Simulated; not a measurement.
# Bi2Ag2K4, r2SCAN: a self-consistent calculation at fixed positions

Program: an electronic-structure code (development build), plane waves with its own PAW datasets. The cell is strained, with displaced atoms. It was generated, and needn't be a real material.

## Input

Lengths are in Å, energies in eV and positions fractional. Keys for the starting density, mixing and convergence are left out.

```yaml
crystal:
  lattice:
    - [5.183904, 4.069135, -0.011765]
    - [5.291849, -4.205162, 0.050373]
    - [-0.023143, 0.046938, -6.207105]
  atoms:
    - { symbol: Bi, position: [0.232827, 0.767982, 0.753008] }
    - { symbol: Bi, position: [0.762258, 0.231026, 0.244213] }
    - { symbol: Ag, position: [0.494449, 0.495926, 0.002825] }
    - { symbol: Ag, position: [0.512977, 0.510746, 0.49514] }
    - { symbol: K, position: [0.663816, 0.977029, 0.737226] }
    - { symbol: K, position: [0.314801, 0.021375, 0.249149] }
    - { symbol: K, position: [0.978267, 0.685069, 0.26463] }
    - { symbol: K, position: [0.024936, 0.322523, 0.763822] }
kpoints:
  mp_grid: { grid: [3, 3, 3], shift: [0.0, 0.0, 0.5] }
magnetization:
  spin_polarized: false
scf:
  occupations: { method: fermi_dirac }
  lower_state_search: "off"
hamiltonian:
  pseudopotentials: { kind: paw }
  xc: r2scan
basis:
  ecutwfc: 500
```

## Result

- Free energy: -46203.1459 eV per cell, -5775.3932 eV per atom (its zero depends on the PAW datasets)
- Energy extrapolated to zero smearing: -46203.1458 eV per cell
- Valence electrons: 104
- k-points at the start of the run: 14
- Spin: not polarised

Electrons near each atom are the smooth valence density's integral over a sphere (radii in Å: Bi 1.40, Ag 1.40, K 1.40). The spheres may overlap, only waves up to 11 Å⁻¹ are summed, and the values aren't ionic charges.

| Atom | Electrons |
|---|---|
| Bi 1 | 13.02 |
| Bi 2 | 13.03 |
| Ag 3 | 18.09 |
| Ag 4 | 18.10 |
| K 5 | 7.84 |
| K 6 | 7.84 |
| K 7 | 7.84 |
| K 8 | 7.84 |

Long-wave Fourier components of the smooth valence density, as the integral over the cell of the density times exp(-iG·r), in electrons:

| h k l | d, Å | Re | Im |
|---|---|---|---|
| 0 1 0 | 6.575 | -22.8 | 0.97 |
| 1 0 0 | 6.411 | -23.9 | 0.22 |
| 0 0 1 | 6.207 | 0.12 | -0.83 |
| 1 1 0 | 5.236 | 41.0 | -1.34 |
| 0 1 -1 | 4.550 | 11.7 | -3.20 |
| 0 1 1 | 4.477 | -12.5 | -2.44 |
| 1 0 1 | 4.475 | 12.6 | -1.98 |
| 1 0 -1 | 4.443 | -12.1 | -2.60 |
| 1 -1 0 | 4.136 | 1.76 | -0.63 |
| 1 1 -1 | 4.016 | 0.32 | 3.56 |
| 1 1 1 | 3.988 | 1.66 | 0.02 |
| 1 -1 1 | 3.466 | -17.9 | -0.57 |
| 1 -1 -1 | 3.418 | 17.1 | 2.29 |
| 0 2 0 | 3.287 | 13.3 | -0.80 |

This state isn't known to be the ground state.
